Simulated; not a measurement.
# Pd2MgH, PBE with spin-orbit coupling: a self-consistent calculation at fixed positions

Program: an electronic-structure code (development build), plane waves with its own PAW datasets. The cell is a known structure type with other elements put in, then strained and with its atoms displaced. It was generated, and needn't be a real material.

## Input

Lengths are in Å, energies in eV and positions fractional. Keys for the starting density, mixing and convergence are left out.

```yaml
crystal:
  lattice:
    - [0.039413, 3.030211, 2.87949]
    - [2.756587, 0.036887, 2.882016]
    - [2.726859, 3.003009, 0.066615]
  atoms:
    - { symbol: Pd, position: [0.285602, 0.264818, 0.211883] }
    - { symbol: Pd, position: [0.738266, 0.759892, 0.731907] }
    - { symbol: Mg, position: [0.521377, 0.515639, 0.523937] }
    - { symbol: H, position: [0.976452, 0.028128, 0.989784] }
kpoints:
  mp_grid: { grid: [6, 6, 6], shift: [0.0, 0.5, 0.5] }
magnetization:
  noncollinear: true
  spin_orbit: true
scf:
  occupations: { method: methfessel_paxton, width: 0.0448 }
hamiltonian:
  pseudopotentials: { kind: paw_fr }
  xc: pbe
basis:
  ecutwfc: 420
```

## Result

- Free energy: -15888.4973 eV per cell, -3972.1243 eV per atom (its zero depends on the PAW datasets)
- Energy extrapolated to zero smearing: -15888.4973 eV per cell
- Valence electrons: 47
- k-points at the start of the run: 108
- Spin: spinor wavefunctions, with every site's spin moment under 0.01 μB

Electrons near each atom are the smooth valence density's integral over a sphere (radii in Å: Pd 1.40, Mg 1.40, H 0.66). The spheres may overlap, only waves up to 11 Å⁻¹ are summed, and the values aren't ionic charges.

| Atom | Electrons |
|---|---|
| Pd 1 | 17.53 |
| Pd 2 | 17.52 |
| Mg 3 | 10.02 |
| H 4 | 0.46 |

Long-wave Fourier components of the smooth valence density, as its integral over the cell times exp(-iG·r), in electrons:

| h k l | d, Å | Re | Im |
|---|---|---|---|
| 1 1 1 | 3.345 | -3.72 | 2.89 |
| 0 1 0 | 3.292 | -7.15 | 0.65 |
| 1 0 0 | 3.280 | -10.4 | 1.36 |
| 0 0 1 | 3.242 | -5.11 | 1.44 |
| 1 0 1 | 2.998 | -15.7 | -4.28 |
| 1 1 0 | 2.846 | -14.4 | 1.73 |
| 0 1 1 | 2.721 | -14.2 | -3.89 |
| 2 1 1 | 2.087 | 20.7 | -3.62 |
| 0 1 -1 | 2.042 | 20.9 | -3.61 |
| 1 1 2 | 2.018 | 20.0 | 0.10 |
| 1 -1 0 | 2.012 | 20.9 | -0.06 |
| 1 2 1 | 1.992 | 20.0 | -3.47 |
| 1 0 -1 | 1.943 | 19.4 | -3.33 |
| 2 1 2 | 1.799 | -6.20 | 3.06 |

This state isn't known to be the ground state.
